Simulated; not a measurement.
# CsRuSi3, r2SCAN: a self-consistent calculation at fixed positions

Program: an electronic-structure code (development build), plane waves with its own PAW datasets. The cell is a known structure type with other elements put in, at an estimated volume. It was generated, and needn't be a real material.

## Input

Lengths are in Å, energies in eV and positions fractional. Keys for the starting density, mixing and convergence are left out.

```yaml
crystal:
  lattice:
    - [4.861305, 0.0, 0.0]
    - [0.0, 4.861305, 0.0]
    - [0.0, 0.0, 4.861305]
  atoms:
    - { symbol: Cs, position: [0.0, 0.0, 0.0] }
    - { symbol: Ru, position: [0.5, 0.5, 0.5] }
    - { symbol: Si, position: [0.0, 0.5, 0.5] }
    - { symbol: Si, position: [0.5, 0.0, 0.5] }
    - { symbol: Si, position: [0.5, 0.5, 0.0] }
kpoints:
  mp_grid: { grid: [4, 4, 4], shift: [0.5, 0.5, 0.5] }
magnetization:
  spin_polarized: false
scf:
  occupations: { method: gaussian, width: 0.2016 }
  lower_state_search: "off"
hamiltonian:
  pseudopotentials: { kind: paw }
  xc: r2scan
basis:
  ecutwfc: 500
```

## Result

- Free energy: -13491.3956 eV per cell, -2698.2791 eV per atom (its zero depends on the PAW datasets)
- Energy extrapolated to zero smearing: -13491.3203 eV per cell
- Valence electrons: 37
- k-points at the start of the run: 4
- Spin: not polarised

Electrons near each atom are the smooth valence density's integral over a sphere (radii in Å: Cs 1.40, Ru 1.40, Si 1.40). The spheres may overlap, only waves up to 11 Å⁻¹ are summed, and the values aren't ionic charges.

| Atom | Electrons |
|---|---|
| Cs 1 | 6.76 |
| Ru 2 | 15.43 |
| Si 3 | 3.10 |
| Si 4 | 3.10 |
| Si 5 | 3.10 |

Long-wave Fourier components of the smooth valence density, as its integral over the cell times exp(-iG·r), in electrons:

| h k l | d, Å | Re | Im |
|---|---|---|---|
| 0 0 1 | 4.861 | -9.81 | 0.00 |
| 0 1 0 | 4.861 | -9.81 | 0.00 |
| 1 0 0 | 4.861 | -9.81 | 0.00 |
| 0 1 1 | 3.438 | 13.2 | 0.00 |
| 0 1 -1 | 3.438 | 13.2 | 0.00 |
| 1 0 1 | 3.438 | 13.2 | 0.00 |
| 1 0 -1 | 3.438 | 13.2 | 0.00 |
| 1 1 0 | 3.438 | 13.2 | 0.00 |
| 1 -1 0 | 3.438 | 13.2 | 0.00 |
| 1 1 1 | 2.807 | -4.16 | 0.00 |
| 1 1 -1 | 2.807 | -4.16 | 0.00 |
| 1 -1 1 | 2.807 | -4.16 | 0.00 |
| 1 -1 -1 | 2.807 | -4.16 | 0.00 |
| 0 0 2 | 2.431 | 10.4 | 0.00 |

This state isn't known to be the ground state.
